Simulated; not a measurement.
# C8La4B8, a composed functional: a self-consistent calculation at fixed positions

Program: an electronic-structure code (development build), plane waves with its own PAW datasets. The cell is strained, with displaced atoms. It was generated, and needn't be a real material.

## Input

Lengths are in Å, energies in eV and positions fractional. Keys for the starting density, mixing and convergence are left out.

```yaml
crystal:
  lattice:
    - [7.778706, -0.027358, -0.000378]
    - [-0.013679, 3.886446, -0.001126]
    - [3.888961, -0.016014, 8.162554]
  atoms:
    - { symbol: C, position: [0.45469, 0.499006, 0.25325] }
    - { symbol: C, position: [0.957822, 0.496264, 0.252888] }
    - { symbol: C, position: [0.365172, 0.830244, 0.760911] }
    - { symbol: C, position: [0.889423, 0.822065, 0.740782] }
    - { symbol: C, position: [0.271237, 0.483288, 0.258693] }
    - { symbol: C, position: [0.769132, 0.492443, 0.255743] }
    - { symbol: C, position: [0.380126, 0.171789, 0.751359] }
    - { symbol: C, position: [0.872464, 0.163233, 0.748522] }
    - { symbol: La, position: [0.007285, 0.998418, 0.991674] }
    - { symbol: La, position: [0.505935, 0.989661, 0.997937] }
    - { symbol: La, position: [0.236007, 0.992386, 0.515211] }
    - { symbol: La, position: [0.746582, 0.993281, 0.496129] }
    - { symbol: B, position: [0.129716, 0.216737, 0.245037] }
    - { symbol: B, position: [0.619902, 0.221403, 0.236761] }
    - { symbol: B, position: [0.242385, 0.488672, 0.740755] }
    - { symbol: B, position: [0.711673, 0.538917, 0.753732] }
    - { symbol: B, position: [0.120972, 0.732573, 0.256832] }
    - { symbol: B, position: [0.630205, 0.732574, 0.250291] }
    - { symbol: B, position: [0.009391, 0.517477, 0.737568] }
    - { symbol: B, position: [0.52193, 0.502601, 0.74122] }
kpoints:
  mp_grid: { grid: [3, 5, 3], shift: [0.0, 0.0, 0.0] }
magnetization:
  spin_polarized: false
scf:
  occupations: { method: tetrahedron }
  lower_state_search: "off"
hamiltonian:
  pseudopotentials: { kind: paw }
  xc: { exchange: rpbe, correlation: lda }
basis:
  ecutwfc: 420
```

## Result

- Free energy: -28647.4969 eV per cell, -1432.3748 eV per atom (its zero depends on the PAW datasets)
- Valence electrons: 100
- k-points at the start of the run: 23
- Spin: not polarised

Electrons near each atom are the smooth valence density's integral over a sphere (radii in Å: C 1.06, La 1.40, B 1.15). The spheres may overlap, only waves up to 11 Å⁻¹ are summed, and the values aren't ionic charges.

| Atom | Electrons |
|---|---|
| C 1 | 4.41 |
| C 2 | 4.33 |
| C 3 | 4.48 |
| C 4 | 4.63 |
| C 5 | 4.57 |
| C 6 | 4.51 |
| C 7 | 4.51 |
| C 8 | 4.37 |
| La 9 | 8.27 |
| La 10 | 8.29 |
| La 11 | 8.31 |
| La 12 | 8.28 |
| B 13 | 3.40 |
| B 14 | 3.36 |
| B 15 | 3.29 |
| B 16 | 3.31 |
| B 17 | 3.60 |
| B 18 | 3.66 |
| B 19 | 3.51 |
| B 20 | 3.52 |

Long-wave Fourier components of the smooth valence density, as its integral over the cell times exp(-iG·r), in electrons:

| h k l | d, Å | Re | Im |
|---|---|---|---|
| 0 0 1 | 8.163 | -0.69 | 1.26 |
| 1 0 0 | 7.022 | 0.35 | -0.26 |
| 1 0 1 | 7.022 | -0.09 | 0.18 |
| 1 0 -1 | 4.459 | -1.88 | -0.24 |
| 1 0 2 | 4.459 | -0.30 | 0.10 |
| 0 0 2 | 4.081 | -15.9 | -0.15 |
| 2 0 1 | 3.889 | 10.1 | 1.17 |
| 0 1 0 | 3.886 | 9.72 | 1.17 |
| 2 0 0 | 3.511 | -0.23 | 4.11 |
| 2 0 2 | 3.511 | -0.37 | -7.45 |
| 0 1 -1 | 3.510 | 1.84 | -9.68 |
| 0 1 1 | 3.508 | -0.32 | 9.00 |
| 1 -1 1 | 3.410 | 0.42 | 0.62 |
| 1 -1 0 | 3.409 | 1.26 | -0.52 |

This state isn't known to be the ground state.
